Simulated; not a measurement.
# Br3In, Hartree-Fock: a self-consistent calculation at fixed positions

Program: an electronic-structure code (development build), plane waves with its own PAW datasets. The cell is a known structure type with other elements put in, then strained and with its atoms displaced. It was generated, and needn't be a real material.

## Input

Lengths are in Å, energies in eV and positions fractional. Keys for the starting density, mixing and convergence are left out.

```yaml
crystal:
  lattice:
    - [3.712021, 0.076085, -0.041755]
    - [-1.790119, 3.220997, 0.053255]
    - [-0.102256, 0.091555, 8.648768]
  atoms:
    - { symbol: Br, position: [0.021145, 0.027822, 0.001968] }
    - { symbol: Br, position: [0.349587, 0.669142, 0.340977] }
    - { symbol: Br, position: [0.680366, 0.319287, 0.662493] }
    - { symbol: In, position: [0.00012, 0.00086, 0.495224] }
kpoints:
  mp_grid: { grid: [4, 4, 1], shift: [0, 0, 0] }
magnetization:
  spin_polarized: false
scf:
  occupations: { method: fermi_dirac }
hamiltonian:
  pseudopotentials: { kind: paw }
  xc: hf
basis:
  ecutwfc: 420
```

## Result

The hybrid ran on the mesh above. Its free energy and density were then corrected to a 6×6×2 mesh, by adding the change that a PBE run showed between the two meshes.

- Free energy: -13769.7104 eV per cell, -3442.4276 eV per atom (its zero depends on the PAW datasets)
- Valence electrons: 34
- k-points at the start of the run: 10
- Spin: not polarised

Electrons near each atom are the smooth valence density's integral over a sphere (radii in Å: Br 1.40, In 1.40). The spheres may overlap, only waves up to 11 Å⁻¹ are summed, and the values aren't ionic charges.

| Atom | Electrons |
|---|---|
| Br 1 | 6.09 |
| Br 2 | 6.30 |
| Br 3 | 6.25 |
| In 4 | 11.49 |

Long-wave Fourier components of the smooth valence density, as the integral over the cell of the density times exp(-iG·r), in electrons:

| h k l | d, Å | Re | Im |
|---|---|---|---|
| 0 0 1 | 8.646 | -11.7 | -0.35 |
| 0 0 2 | 4.323 | 10.7 | 0.49 |
| 1 0 0 | 3.281 | 8.01 | -0.14 |
| 0 1 0 | 3.256 | 8.28 | -0.73 |
| 1 -1 0 | 3.167 | 7.69 | 0.62 |
| 1 0 -1 | 3.078 | 1.32 | -0.64 |
| 0 1 1 | 3.069 | 1.25 | -0.59 |
| 1 0 1 | 3.058 | -7.26 | -0.38 |
| 0 1 -1 | 3.026 | -7.51 | -0.33 |
| 1 -1 -1 | 3.004 | -6.91 | 0.63 |
| 1 -1 1 | 2.945 | 0.91 | -0.97 |
| 0 0 3 | 2.882 | 0.40 | -0.92 |
| 0 1 2 | 2.628 | 5.86 | -0.11 |
| 1 0 -2 | 2.627 | 6.08 | -0.42 |

This state isn't known to be the ground state.
